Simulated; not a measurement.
# Bi4Ce2Pd2, LDA: a self-consistent calculation at fixed positions

Program: an electronic-structure code (development build), plane waves with its own PAW datasets. The cell is a known structure type with other elements put in, then strained and with its atoms displaced. It was generated, and needn't be a real material.

## Input

Lengths are in Å, energies in eV and positions fractional. Keys for the starting density, mixing and convergence are left out.

```yaml
crystal:
  lattice:
    - [4.686727, -0.030337, -0.077392]
    - [-0.030337, 4.717863, -0.035738]
    - [-0.166178, -0.076738, 9.996149]
  atoms:
    - { symbol: Bi, position: [0.232434, 0.242255, 0.778761] }
    - { symbol: Bi, position: [0.74986, 0.790375, 0.198589] }
    - { symbol: Ce, position: [0.782419, 0.777583, 0.76944] }
    - { symbol: Ce, position: [0.174686, 0.211665, 0.211536] }
    - { symbol: Bi, position: [0.777967, 0.273569, 0.494272] }
    - { symbol: Bi, position: [0.303378, 0.751942, 0.510091] }
    - { symbol: Pd, position: [0.74228, 0.252949, 0.986853] }
    - { symbol: Pd, position: [0.252711, 0.776338, 0.010623] }
kpoints:
  mp_grid: { grid: [4, 4, 2], shift: [0.0, 0.5, 0.0] }
magnetization:
  spin_polarized: false
scf:
  occupations: { method: fermi_dirac }
  lower_state_search: "off"
hamiltonian:
  pseudopotentials: { kind: paw }
  xc: lda
basis:
  ecutwfc: 420
```

## Result

- Free energy: -74830.7984 eV per cell, -9353.8498 eV per atom (its zero depends on the PAW datasets)
- Energy extrapolated to zero smearing: -74830.5777 eV per cell
- Valence electrons: 120
- k-points at the start of the run: 16
- Spin: not polarised

Electrons near each atom are the smooth valence density's integral over a sphere (radii in Å: Bi 1.40, Ce 1.40, Pd 1.40). The spheres may overlap, only waves up to 11 Å⁻¹ are summed, and the values aren't ionic charges.

| Atom | Electrons |
|---|---|
| Bi 1 | 12.90 |
| Bi 2 | 12.97 |
| Ce 3 | 9.31 |
| Ce 4 | 9.37 |
| Bi 5 | 12.84 |
| Bi 6 | 12.84 |
| Pd 7 | 17.13 |
| Pd 8 | 17.15 |

Long-wave Fourier components of the smooth valence density, as its integral over the cell times exp(-iG·r), in electrons:

| h k l | d, Å | Re | Im |
|---|---|---|---|
| 0 0 1 | 9.991 | 17.4 | 1.39 |
| 0 0 2 | 4.996 | 18.0 | -4.88 |
| 0 1 0 | 4.717 | 7.33 | -0.31 |
| 1 0 0 | 4.684 | 3.71 | 1.23 |
| 1 0 -1 | 4.297 | -4.34 | 1.26 |
| 0 1 -1 | 4.292 | -2.51 | 2.85 |
| 0 1 1 | 4.240 | 12.7 | -2.33 |
| 1 0 1 | 4.188 | 8.10 | -0.61 |
| 1 0 -2 | 3.475 | -6.03 | 0.71 |
| 0 1 -2 | 3.457 | -14.0 | 2.91 |
| 0 1 2 | 3.403 | 6.47 | -1.18 |
| 1 0 2 | 3.362 | -6.90 | 0.50 |
| 1 -1 0 | 3.346 | -14.3 | 4.19 |
| 0 0 3 | 3.330 | -10.1 | -2.29 |

This state isn't known to be the ground state.
